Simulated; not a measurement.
# Au3Eu3Sm3, r2SCAN +U: a self-consistent calculation at fixed positions

Program: an electronic-structure code (development build), plane waves with its own PAW datasets. The cell is a known structure type with other elements put in, at an estimated volume. It was generated, and needn't be a real material.

## Input

Lengths are in Å, energies in eV and positions fractional. Keys for the starting density, mixing and convergence are left out.

```yaml
crystal:
  lattice:
    - [3.99937531, 6.92711854, 0.0]
    - [-3.99937531, 6.92711854, 0.0]
    - [0.0, 0.0, 4.19115396]
  atoms:
    - { symbol: Au, position: [0.3333, 0.3334, 0.0] }
    - { symbol: Au, position: [0.6667, 0.6666, 0.0] }
    - { symbol: Eu, position: [0.245, 0.755, 0.0] }
    - { symbol: Eu, position: [0.755, 0.0, 0.0] }
    - { symbol: Eu, position: [0.0, 0.245, 0.0] }
    - { symbol: Sm, position: [0.585, 0.415, 0.5] }
    - { symbol: Sm, position: [0.415, 0.0, 0.5] }
    - { symbol: Sm, position: [0.0, 0.585, 0.5] }
    - { symbol: Au, position: [0.0, 0.0, 0.5] }
kpoints:
  mp_grid: { grid: [3, 3, 4], shift: [0.0, 0.0, 0.5] }
magnetization:
  spin_polarized: true
scf:
  occupations: { method: fermi_dirac }
hamiltonian:
  pseudopotentials: { kind: paw }
  xc: r2scan
  hubbard:
    projectors: atomic
    sites:
      - { species: Eu, l: f, u_eff: 3.57 }
      - { species: Sm, l: f, u_eff: 6.22 }
basis:
  ecutwfc: 500
```

## Result

- Free energy: -90607.7694 eV per cell, -10067.5299 eV per atom (its zero depends on the PAW datasets)
- Energy extrapolated to zero smearing: -90607.6555 eV per cell
- Valence electrons: 156
- k-points at the start of the run: 8
- Spin: collinear
- Total spin moment of the cell: about 42.1 μB

Electrons near each atom are the smooth valence density's integral over a sphere (radii in Å: Au 1.40, Eu 1.40, Sm 1.40). The spheres may overlap, only waves up to 11 Å⁻¹ are summed, and the values aren't ionic charges. The spin moments are the program's own, from other spheres that don't overlap.

| Atom | Electrons | Spin moment, μB |
|---|---|---|
| Au 1 | 17.97 | 0.04 |
| Au 2 | 17.97 | 0.04 |
| Eu 3 | 15.06 | 6.98 |
| Eu 4 | 15.06 | 6.98 |
| Eu 5 | 15.06 | 6.98 |
| Sm 6 | 13.89 | 6.05 |
| Sm 7 | 13.89 | 6.05 |
| Sm 8 | 13.89 | 6.05 |
| Au 9 | 18.16 | 0.04 |

Long-wave Fourier components of the smooth valence density, as its integral over the cell times exp(-iG·r), in electrons:

| h k l | d, Å | Re | Im |
|---|---|---|---|
| 0 1 0 | 6.927 | 5.83 | 0.00 |
| 1 1 0 | 6.927 | 5.85 | 0.00 |
| 1 0 0 | 6.927 | 5.85 | 0.00 |
| 0 0 1 | 4.191 | 17.8 | 0.00 |
| 1 2 0 | 3.999 | 18.3 | 2.30 |
| 1 -1 0 | 3.999 | 18.3 | 2.30 |
| 2 1 0 | 3.999 | 18.3 | -2.31 |
| 0 1 1 | 3.586 | -7.67 | 0.00 |
| 0 1 -1 | 3.586 | -7.67 | 0.00 |
| 1 0 1 | 3.586 | -7.66 | 0.00 |
| 1 0 -1 | 3.586 | -7.66 | 0.00 |
| 1 1 1 | 3.586 | -7.66 | 0.00 |
| 1 1 -1 | 3.586 | -7.66 | 0.00 |
| 0 2 0 | 3.464 | 8.74 | 0.00 |

This state isn't known to be the ground state. An open f shell has many self-consistent states, and a run often ends in a higher one.
